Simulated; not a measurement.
# Au12Cd4, a composed functional: a self-consistent calculation at fixed positions

Program: an electronic-structure code (development build), plane waves with its own PAW datasets. The cell is a known structure type with other elements put in, at an estimated volume, with no exact symmetry. It was generated, and needn't be a real material.

## Input

Lengths are in Å, energies in eV and positions fractional. Keys for the starting density, mixing and convergence are left out.

```yaml
crystal:
  lattice:
    - [0.00329664, 6.06245338, 0.00593599]
    - [9.06303195, -3.02631267, 0.000636]
    - [-0.00242126, -0.00594511, -6.0743568]
  atoms:
    - { symbol: Au, position: [0.509643, 0.502604, 0.756505] }
    - { symbol: Au, position: [0.992071, 0.49811, 0.240519] }
    - { symbol: Au, position: [0.490083, 0.494436, 0.249891] }
    - { symbol: Au, position: [0.991877, 0.488598, 0.768161] }
    - { symbol: Cd, position: [0.348895, 0.719825, 0.007492] }
    - { symbol: Cd, position: [0.156018, 0.279523, 0.503375] }
    - { symbol: Cd, position: [0.626954, 0.268357, 0.98472] }
    - { symbol: Cd, position: [0.867975, 0.725874, 0.497135] }
    - { symbol: Au, position: [0.166024, 0.333378, 0.995766] }
    - { symbol: Au, position: [0.316811, 0.668662, 0.515835] }
    - { symbol: Au, position: [0.841134, 0.668455, 0.9963] }
    - { symbol: Au, position: [0.66015, 0.324262, 0.497304] }
    - { symbol: Au, position: [0.185748, 0.998203, 0.690398] }
    - { symbol: Au, position: [0.288766, 0.999886, 0.191243] }
    - { symbol: Au, position: [0.819463, 0.004723, 0.308601] }
    - { symbol: Au, position: [0.693609, 0.002765, 0.81964] }
kpoints:
  mp_grid: { grid: [3, 2, 3], shift: [0.5, 0.5, 0.0] }
magnetization:
  spin_polarized: false
scf:
  occupations: { method: fermi_dirac, width: 0.0106 }
  lower_state_search: "off"
hamiltonian:
  pseudopotentials: { kind: paw }
  xc: { exchange: { b88: 0.62, rpw86: 0.38 }, correlation: pbesol }
basis:
  ecutwfc: 420
```

## Result

- Free energy: -191820.3126 eV per cell, -11988.7695 eV per atom (its zero depends on the PAW datasets)
- Energy extrapolated to zero smearing: -191820.3113 eV per cell
- Valence electrons: 308
- k-points at the start of the run: 9
- Spin: not polarised

Electrons near each atom are the smooth valence density's integral over a sphere (radii in Å: Au 1.40, Cd 1.40). The spheres may overlap, only waves up to 11 Å⁻¹ are summed, and the values aren't ionic charges.

| Atom | Electrons |
|---|---|
| Au 1 | 18.05 |
| Au 2 | 18.06 |
| Au 3 | 18.01 |
| Au 4 | 18.12 |
| Cd 5 | 18.68 |
| Cd 6 | 18.69 |
| Cd 7 | 18.69 |
| Cd 8 | 18.66 |
| Au 9 | 18.04 |
| Au 10 | 17.89 |
| Au 11 | 17.99 |
| Au 12 | 17.91 |
| Au 13 | 17.62 |
| Au 14 | 17.61 |
| Au 15 | 17.61 |
| Au 16 | 17.61 |

Long-wave Fourier components of the smooth valence density, as its integral over the cell times exp(-iG·r), in electrons:

| h k l | d, Å | Re | Im |
|---|---|---|---|
| 0 1 0 | 9.065 | -46.5 | -2.83 |
| 0 0 1 | 6.074 | 4.54 | 2.56 |
| 1 0 0 | 5.751 | 4.60 | -4.00 |
| 1 -1 0 | 5.748 | 0.78 | -4.76 |
| 0 1 -1 | 5.048 | -4.03 | 1.55 |
| 0 1 1 | 5.044 | -1.46 | -1.32 |
| 0 2 0 | 4.532 | 26.5 | 0.17 |
| 1 1 0 | 4.282 | 3.29 | 6.23 |
| 1 -2 0 | 4.278 | 1.54 | 1.23 |
| 1 0 -1 | 4.181 | -14.6 | 4.01 |
| 1 -1 -1 | 4.178 | -21.3 | 4.30 |
| 1 0 1 | 4.172 | -19.1 | -1.01 |
| 1 -1 1 | 4.172 | -22.1 | -0.59 |
| 0 2 -1 | 3.634 | 5.13 | 0.15 |

This state isn't known to be the ground state.
